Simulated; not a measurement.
# Y6FeSi2, PBE: a self-consistent calculation at fixed positions

Program: an electronic-structure code (development build), plane waves with its own PAW datasets. The cell is a slab in vacuum. It was generated, and needn't be a real material.

## Input

Lengths are in Å, energies in eV and positions fractional. Keys for the starting density, mixing and convergence are left out.

```yaml
crystal:
  lattice:
    - [9.177494, 0.0, 0.0]
    - [-3.369713, 7.175497, 0.0]
    - [0.0, 0.0, 10.843576]
  atoms:
    - { symbol: "Y", position: [0.51088, 0.886311, 0.301748] }
    - { symbol: "Y", position: [0.971568, 0.758889, 0.050544] }
    - { symbol: "Y", position: [0.124875, 0.175608, 0.140619] }
    - { symbol: "Y", position: [0.383955, 0.984362, 0.027475] }
    - { symbol: "Y", position: [0.796773, 0.30585, 0.229318] }
    - { symbol: "Y", position: [0.525334, 0.562358, 0.087723] }
    - { symbol: Fe, position: [0.812417, 0.908137, 0.209608] }
    - { symbol: Si, position: [0.193541, 0.611964, 0.165965] }
    - { symbol: Si, position: [0.451576, 0.241803, 0.280827] }
kpoints:
  mp_grid: { grid: [2, 3, 1], shift: [0.0, 0.5, 0.0] }
magnetization:
  spin_polarized: false
scf:
  occupations: { method: fermi_dirac }
  lower_state_search: "off"
hamiltonian:
  pseudopotentials: { kind: paw }
  xc: pbe
basis:
  ecutwfc: 420
```

## Result

- Free energy: -28835.6518 eV per cell, -3203.9613 eV per atom (its zero depends on the PAW datasets)
- Energy extrapolated to zero smearing: -28835.4003 eV per cell
- Valence electrons: 90
- k-points at the start of the run: 4
- Spin: not polarised

Electrons near each atom are the smooth valence density's integral over a sphere (radii in Å: Y 1.40, Fe 1.40, Si 1.40). The spheres may overlap, only waves up to 11 Å⁻¹ are summed, and the values aren't ionic charges.

| Atom | Electrons |
|---|---|
| Y 1 | 8.81 |
| Y 2 | 8.85 |
| Y 3 | 8.80 |
| Y 4 | 8.75 |
| Y 5 | 8.71 |
| Y 6 | 8.70 |
| Fe 7 | 15.29 |
| Si 8 | 2.99 |
| Si 9 | 2.96 |

Long-wave Fourier components of the smooth valence density, as its integral over the cell times exp(-iG·r), in electrons:

| h k l | d, Å | Re | Im |
|---|---|---|---|
| 0 0 1 | 10.844 | 38.1 | -60.1 |
| 1 0 0 | 8.307 | -3.39 | 9.65 |
| 0 1 0 | 7.176 | 19.6 | 9.65 |
| 1 -1 0 | 7.134 | 7.26 | 3.39 |
| 1 0 1 | 6.594 | 18.3 | -3.38 |
| 1 0 -1 | 6.594 | -10.1 | -4.90 |
| 0 1 1 | 5.984 | 6.75 | -6.18 |
| 0 1 -1 | 5.984 | 1.57 | 21.8 |
| 1 -1 1 | 5.960 | 20.9 | -14.0 |
| 1 -1 -1 | 5.960 | -1.56 | -2.14 |
| 0 0 2 | 5.422 | -14.7 | -29.6 |
| 1 1 0 | 4.556 | -4.27 | 0.32 |
| 1 0 2 | 4.540 | -1.30 | -28.9 |
| 1 0 -2 | 4.540 | -3.41 | -8.62 |

This state isn't known to be the ground state.
